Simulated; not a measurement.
# Dy4Se8Rb2Cu2, PBEsol: a self-consistent calculation at fixed positions

Program: an electronic-structure code (development build), plane waves with its own PAW datasets. The cell matches entry 1521188 of the Crystallography Open Database, at 1.001 times its volume per atom.

## Input

Lengths are in Å, energies in eV and positions fractional. Keys for the starting density, mixing and convergence are left out.

```yaml
crystal:
  lattice:
    - [4.1254, 0.0, 0.0]
    - [2.0627, -7.044402, 0.0]
    - [0.0, 0.0, -14.29689]
  atoms:
    - { symbol: Dy, position: [0.36583, 0.26834, 0.93691] }
    - { symbol: Dy, position: [0.63417, 0.73166, 0.43691] }
    - { symbol: Dy, position: [0.63417, 0.73166, 0.06309] }
    - { symbol: Dy, position: [0.36583, 0.26834, 0.56309] }
    - { symbol: Se, position: [0.0, 0.0, 0.0] }
    - { symbol: Se, position: [0.0, 0.0, 0.5] }
    - { symbol: Rb, position: [0.11032, 0.77936, 0.75] }
    - { symbol: Rb, position: [0.88968, 0.22064, 0.25] }
    - { symbol: Se, position: [0.43042, 0.13916, 0.75] }
    - { symbol: Se, position: [0.56958, 0.86084, 0.25] }
    - { symbol: Se, position: [0.26343, 0.47314, 0.39051] }
    - { symbol: Se, position: [0.73657, 0.52686, 0.89051] }
    - { symbol: Se, position: [0.73657, 0.52686, 0.60949] }
    - { symbol: Se, position: [0.26343, 0.47314, 0.10949] }
    - { symbol: Cu, position: [0.8366, 0.3268, 0.75] }
    - { symbol: Cu, position: [0.1634, 0.6732, 0.25] }
kpoints:
  mp_grid: { grid: [5, 3, 2], shift: [0.0, 0.5, 0.0] }
magnetization:
  spin_polarized: false
scf:
  occupations: { method: gaussian, width: 0.0686 }
  lower_state_search: "off"
hamiltonian:
  pseudopotentials: { kind: paw }
  xc: pbesol
basis:
  ecutwfc: 420
```

## Result

- Free energy: -104998.0739 eV per cell, -6562.3796 eV per atom (its zero depends on the PAW datasets)
- Energy extrapolated to zero smearing: -104997.8317 eV per cell
- Valence electrons: 264
- k-points at the start of the run: 16
- Spin: not polarised

Electrons near each atom are the smooth valence density's integral over a sphere (radii in Å: Dy 1.40, Se 1.40, Rb 1.40, Cu 1.40). The spheres may overlap, only waves up to 11 Å⁻¹ are summed, and the values aren't ionic charges.

| Atom | Electrons |
|---|---|
| Dy 1 | 17.86 |
| Dy 2 | 17.86 |
| Dy 3 | 17.86 |
| Dy 4 | 17.86 |
| Se 5 | 15.02 |
| Se 6 | 15.02 |
| Rb 7 | 7.47 |
| Rb 8 | 7.47 |
| Se 9 | 15.12 |
| Se 10 | 15.12 |
| Se 11 | 15.11 |
| Se 12 | 15.11 |
| Se 13 | 15.11 |
| Se 14 | 15.11 |
| Cu 15 | 18.56 |
| Cu 16 | 18.56 |

Long-wave Fourier components of the smooth valence density, as its integral over the cell times exp(-iG·r), in electrons:

| h k l | d, Å | Re | Im |
|---|---|---|---|
| 0 0 2 | 7.148 | 11.0 | 0.00 |
| 0 1 0 | 7.044 | -31.9 | 0.00 |
| 0 1 1 | 6.319 | 60.1 | 0.00 |
| 0 1 -1 | 6.319 | -60.1 | 0.00 |
| 0 1 2 | 5.018 | 7.49 | 0.00 |
| 0 1 -2 | 5.018 | 7.49 | 0.00 |
| 1 0 0 | 3.959 | -16.1 | 0.00 |
| 1 1 0 | 3.959 | -16.1 | 0.00 |
| 0 1 3 | 3.947 | 10.2 | 0.00 |
| 0 1 -3 | 3.947 | -10.2 | 0.00 |
| 1 0 1 | 3.816 | -24.5 | 0.00 |
| 1 0 -1 | 3.816 | 24.5 | 0.00 |
| 1 1 1 | 3.816 | 24.5 | 0.00 |
| 1 1 -1 | 3.816 | -24.5 | 0.00 |

This state isn't known to be the ground state.
